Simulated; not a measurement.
# Ba2NiLuO6, LDA +U: a self-consistent calculation at fixed positions

Program: an electronic-structure code (development build), plane waves with its own PAW datasets. The cell is a known structure type with other elements put in, then strained and with its atoms displaced. It was generated, and needn't be a real material.

## Input

Lengths are in Å, energies in eV and positions fractional. Keys for the starting density, mixing and convergence are left out.

```yaml
crystal:
  lattice:
    - [0.189588, 3.915629, 4.005999]
    - [4.42037, -0.083407, 4.278994]
    - [4.370432, 4.138686, -0.033469]
  atoms:
    - { symbol: Ba, position: [0.246976, 0.247402, 0.259419] }
    - { symbol: Ba, position: [0.75602, 0.738235, 0.758923] }
    - { symbol: Ni, position: [0.492206, 0.509973, 0.497013], spin: 2.0 }
    - { symbol: Lu, position: [0.011283, 0.998432, 0.99487] }
    - { symbol: O, position: [0.73919, 0.259384, 0.279089] }
    - { symbol: O, position: [0.267786, 0.737424, 0.264595] }
    - { symbol: O, position: [0.265288, 0.737419, 0.738638] }
    - { symbol: O, position: [0.747834, 0.263167, 0.731772] }
    - { symbol: O, position: [0.258428, 0.250247, 0.741148] }
    - { symbol: O, position: [0.738226, 0.742405, 0.262088] }
kpoints:
  mp_grid: { grid: [4, 4, 4], shift: [0.0, 0.0, 0.0] }
magnetization:
  spin_polarized: true
scf:
  occupations: { method: tetrahedron }
hamiltonian:
  pseudopotentials: { kind: paw }
  xc: lda
  hubbard:
    projectors: all-electron-ortho-atomic
    sites:
      - { species: Ni, l: d, u_eff: 5.02 }
      - { species: O, l: p, u_eff: 2.33 }
    double_counting: amf
basis:
  ecutwfc: 420
```

## Result

- Free energy: -35164.9862 eV per cell, -3516.4986 eV per atom (its zero depends on the PAW datasets)
- Valence electrons: 99
- k-points at the start of the run: 36
- Spin: collinear
- Total spin moment of the cell: about 1.0 μB

Electrons near each atom are the smooth valence density's integral over a sphere (radii in Å: Ba 1.40, Ni 1.38, Lu 1.40, O 0.95). The spheres may overlap, only waves up to 11 Å⁻¹ are summed, and the values aren't ionic charges. The spin moments are the program's own, from other spheres that don't overlap.

| Atom | Electrons | Spin moment, μB |
|---|---|---|
| Ba 1 | 7.37 | 0.00 |
| Ba 2 | 7.37 | 0.00 |
| Ni 3 | 18.07 | -0.07 |
| Lu 4 | 23.31 | 0.02 |
| O 5 | 5.52 | 0.14 |
| O 6 | 5.60 | 0.12 |
| O 7 | 5.55 | 0.09 |
| O 8 | 5.54 | 0.28 |
| O 9 | 5.56 | 0.19 |
| O 10 | 5.54 | 0.14 |

Long-wave Fourier components of the smooth valence density, as its integral over the cell times exp(-iG·r), in electrons:

| h k l | d, Å | Re | Im |
|---|---|---|---|
| 0 1 0 | 4.973 | 3.15 | 1.19 |
| 0 0 1 | 4.901 | 2.11 | 0.44 |
| 1 1 1 | 4.831 | 2.95 | -0.57 |
| 1 0 0 | 4.553 | 3.28 | -2.22 |
| 0 1 1 | 4.293 | 34.8 | 1.05 |
| 1 1 0 | 4.145 | 34.6 | -2.75 |
| 1 0 1 | 4.059 | 34.6 | 0.63 |
| 1 2 1 | 3.073 | 29.1 | -1.30 |
| 0 1 -1 | 3.017 | 28.6 | -0.37 |
| 1 1 2 | 3.005 | 28.8 | 1.21 |
| 1 0 -1 | 2.898 | 27.7 | -2.11 |
| 1 -1 0 | 2.897 | 27.6 | 0.26 |
| 2 1 1 | 2.796 | 26.8 | -1.30 |
| 1 2 2 | 2.617 | 4.99 | 0.44 |

This state isn't known to be the ground state.
